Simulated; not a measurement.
# TaI, r2SCAN: a self-consistent calculation at fixed positions

Program: an electronic-structure code (development build), plane waves with its own PAW datasets. The cell is a known structure type with other elements put in, at an estimated volume. It was generated, and needn't be a real material.

## Input

Lengths are in Å, energies in eV and positions fractional. Keys for the starting density, mixing and convergence are left out.

```yaml
crystal:
  lattice:
    - [-3.251165, 3.300913, 0.0]
    - [3.251165, 0.0, 3.548481]
    - [3.251165, 3.300913, 0.0]
  atoms:
    - { symbol: Ta, position: [0.0, 0.0, 0.0] }
    - { symbol: I, position: [0.5, 0.0, 0.5] }
kpoints:
  mp_grid: { grid: [5, 5, 5], shift: [0.0, 0.5, 0.0] }
magnetization:
  spin_polarized: false
scf:
  occupations: { method: fermi_dirac, width: 0.0122 }
  lower_state_search: "off"
hamiltonian:
  pseudopotentials: { kind: paw }
  xc: r2scan
basis:
  ecutwfc: 500
```

## Result

- Free energy: -17466.8634 eV per cell, -8733.4317 eV per atom (its zero depends on the PAW datasets)
- Energy extrapolated to zero smearing: -17466.8609 eV per cell
- Valence electrons: 30
- k-points at the start of the run: 27
- Spin: not polarised

Electrons near each atom are the smooth valence density's integral over a sphere (radii in Å: Ta 1.40, I 1.40). The spheres may overlap, only waves up to 11 Å⁻¹ are summed, and the values aren't ionic charges.

| Atom | Electrons |
|---|---|
| Ta 1 | 10.66 |
| I 2 | 14.94 |

Long-wave Fourier components of the smooth valence density, as its integral over the cell times exp(-iG·r), in electrons:

| h k l | d, Å | Re | Im |
|---|---|---|---|
| 0 0 1 | 3.879 | -3.85 | 0.00 |
| 0 1 1 | 3.879 | -3.85 | 0.00 |
| 1 0 0 | 3.879 | -3.85 | 0.00 |
| 1 -1 0 | 3.879 | -3.85 | 0.00 |
| 0 1 0 | 3.549 | 19.0 | 0.00 |
| 1 0 1 | 3.301 | 17.9 | 0.00 |
| 1 -1 -1 | 3.251 | 17.7 | 0.00 |
| 1 1 1 | 2.417 | 13.0 | 0.00 |
| 1 -1 1 | 2.417 | 13.0 | 0.00 |
| 1 0 -1 | 2.397 | 12.9 | 0.00 |
| 1 -2 -1 | 2.397 | 12.9 | 0.00 |
| 0 1 2 | 2.316 | 12.3 | 0.00 |
| 2 -1 0 | 2.316 | 12.3 | 0.00 |
| 0 1 -1 | 2.107 | -3.00 | 0.00 |

This state isn't known to be the ground state.
